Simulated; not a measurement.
# Au2Se6Cs2, r2SCAN with spin-orbit coupling: a self-consistent calculation at fixed positions

Program: an electronic-structure code (development build), plane waves with its own PAW datasets. The cell is strained, with displaced atoms. It was generated, and needn't be a real material.

## Input

Lengths are in Å, energies in eV and positions fractional. Keys for the starting density, mixing and convergence are left out.

```yaml
crystal:
  lattice:
    - [6.478667, -0.014557, 0.000367]
    - [3.254815, -6.89153, 0.002455]
    - [2.884819, -0.004148, -7.072435]
  atoms:
    - { symbol: Au, position: [0.565533, 0.819065, 0.734406] }
    - { symbol: Au, position: [0.443685, 0.167369, 0.256381] }
    - { symbol: Se, position: [0.216372, 0.564526, 0.75387] }
    - { symbol: Se, position: [0.839423, 0.393796, 0.230173] }
    - { symbol: Se, position: [0.815878, 0.823558, 0.933672] }
    - { symbol: Se, position: [0.375267, 0.860713, 0.569642] }
    - { symbol: Se, position: [0.227166, 0.160498, 0.045224] }
    - { symbol: Se, position: [0.624568, 0.196359, 0.427954] }
    - { symbol: Cs, position: [0.186374, 0.687627, 0.248831] }
    - { symbol: Cs, position: [0.857942, 0.27324, 0.801688] }
kpoints:
  mp_grid: { grid: [4, 3, 3], shift: [0.5, 0.5, 0.5] }
magnetization:
  noncollinear: true
  spin_orbit: true
scf:
  occupations: { method: fermi_dirac }
hamiltonian:
  pseudopotentials: { kind: paw_fr }
  xc: r2scan
basis:
  ecutwfc: 500
```

## Result

- Free energy: -70474.7600 eV per cell, -7047.4760 eV per atom (its zero depends on the PAW datasets)
- Energy extrapolated to zero smearing: -70474.7525 eV per cell
- Valence electrons: 152
- k-points at the start of the run: 18
- Spin: spinor wavefunctions, with every site's spin moment under 0.01 μB

Electrons near each atom are the smooth valence density's integral over a sphere (radii in Å: Au 1.40, Se 1.40, Cs 1.40). The spheres may overlap, only waves up to 11 Å⁻¹ are summed, and the values aren't ionic charges.

| Atom | Electrons |
|---|---|
| Au 1 | 18.34 |
| Au 2 | 18.11 |
| Se 3 | 14.78 |
| Se 4 | 14.97 |
| Se 5 | 14.93 |
| Se 6 | 15.79 |
| Se 7 | 15.02 |
| Se 8 | 15.37 |
| Cs 9 | 6.69 |
| Cs 10 | 6.69 |

Long-wave Fourier components of the smooth valence density, as the integral over the cell of the density times exp(-iG·r), in electrons:

| h k l | d, Å | Re | Im |
|---|---|---|---|
| 0 0 1 | 7.073 | 3.16 | 1.35 |
| 0 1 0 | 6.884 | 15.7 | -4.89 |
| 1 1 0 | 5.508 | -24.3 | -0.27 |
| 1 0 0 | 5.491 | -25.7 | -2.89 |
| 1 1 1 | 5.333 | -15.0 | -1.25 |
| 1 0 1 | 5.319 | 31.9 | -0.18 |
| 0 1 -1 | 4.935 | 46.8 | -1.81 |
| 0 1 1 | 4.931 | -51.4 | -0.95 |
| 1 1 -1 | 3.760 | -23.1 | 1.63 |
| 1 0 -1 | 3.754 | 20.9 | 1.36 |
| 1 2 0 | 3.653 | -17.3 | -9.24 |
| 1 -1 0 | 3.637 | -28.1 | -0.41 |
| 1 2 1 | 3.600 | 8.30 | 10.1 |
| 1 1 2 | 3.596 | -30.3 | 3.13 |

This state isn't known to be the ground state.
